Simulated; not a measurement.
# Cu2Ag2Se2, r2SCAN +U: a self-consistent calculation at fixed positions

Program: an electronic-structure code (development build), plane waves with its own PAW datasets. The cell is strained, with displaced atoms. It was generated, and needn't be a real material.

## Input

Lengths are in Å, energies in eV and positions fractional. Keys for the starting density, mixing and convergence are left out.

```yaml
crystal:
  lattice:
    - [4.095379, 0.06742, -0.06198]
    - [0.066845, 4.015503, -0.005771]
    - [-0.095273, -0.008947, 6.079766]
  atoms:
    - { symbol: Cu, position: [0.2354, 0.773875, 0.08014], spin: 1.0 }
    - { symbol: Cu, position: [0.764368, 0.230775, 0.910862], spin: 1.0 }
    - { symbol: Ag, position: [0.255732, 0.230413, 0.453701] }
    - { symbol: Ag, position: [0.710511, 0.768655, 0.549072] }
    - { symbol: Se, position: [0.271041, 0.249213, 0.874613] }
    - { symbol: Se, position: [0.751445, 0.762809, 0.127632] }
kpoints:
  mp_grid: { grid: [5, 5, 3], shift: [0.0, 0.5, 0.5] }
magnetization:
  spin_polarized: true
scf:
  occupations: { method: fermi_dirac }
hamiltonian:
  pseudopotentials: { kind: paw }
  xc: r2scan
  hubbard:
    sites: [{ species: Cu, l: d, u_eff: 1.22 }]
    projectors: all-electron-ortho-atomic
basis:
  ecutwfc: 500
```

## Result

- Free energy: -39422.6080 eV per cell, -6570.4347 eV per atom (its zero depends on the PAW datasets)
- Energy extrapolated to zero smearing: -39422.5869 eV per cell
- Valence electrons: 108
- k-points at the start of the run: 38
- Spin: collinear, with every site's spin moment under 0.01 μB

Electrons near each atom are the smooth valence density's integral over a sphere (radii in Å: Cu 1.40, Ag 1.40, Se 1.40). The spheres may overlap, only waves up to 11 Å⁻¹ are summed, and the values aren't ionic charges.

| Atom | Electrons |
|---|---|
| Cu 1 | 19.55 |
| Cu 2 | 19.54 |
| Ag 3 | 18.01 |
| Ag 4 | 18.03 |
| Se 5 | 15.86 |
| Se 6 | 15.84 |

Long-wave Fourier components of the smooth valence density, as the integral over the cell of the density times exp(-iG·r), in electrons:

| h k l | d, Å | Re | Im |
|---|---|---|---|
| 0 0 1 | 6.078 | 18.0 | 0.99 |
| 1 0 0 | 4.092 | -2.86 | -0.33 |
| 0 1 0 | 4.014 | 9.05 | -0.09 |
| 1 0 -1 | 3.444 | 11.8 | 2.00 |
| 0 1 -1 | 3.353 | -22.9 | 1.06 |
| 1 0 1 | 3.347 | -1.63 | -2.01 |
| 0 1 1 | 3.346 | 25.1 | -0.45 |
| 0 0 2 | 3.039 | 34.9 | 0.43 |
| 1 1 0 | 2.914 | -17.1 | -0.75 |
| 1 -1 0 | 2.819 | 16.3 | 1.27 |
| 1 1 -1 | 2.652 | 32.2 | 2.94 |
| 1 1 1 | 2.604 | 30.4 | 4.13 |
| 1 -1 -1 | 2.577 | -26.2 | -2.19 |
| 1 -1 1 | 2.539 | -32.6 | -3.80 |

This state isn't known to be the ground state.
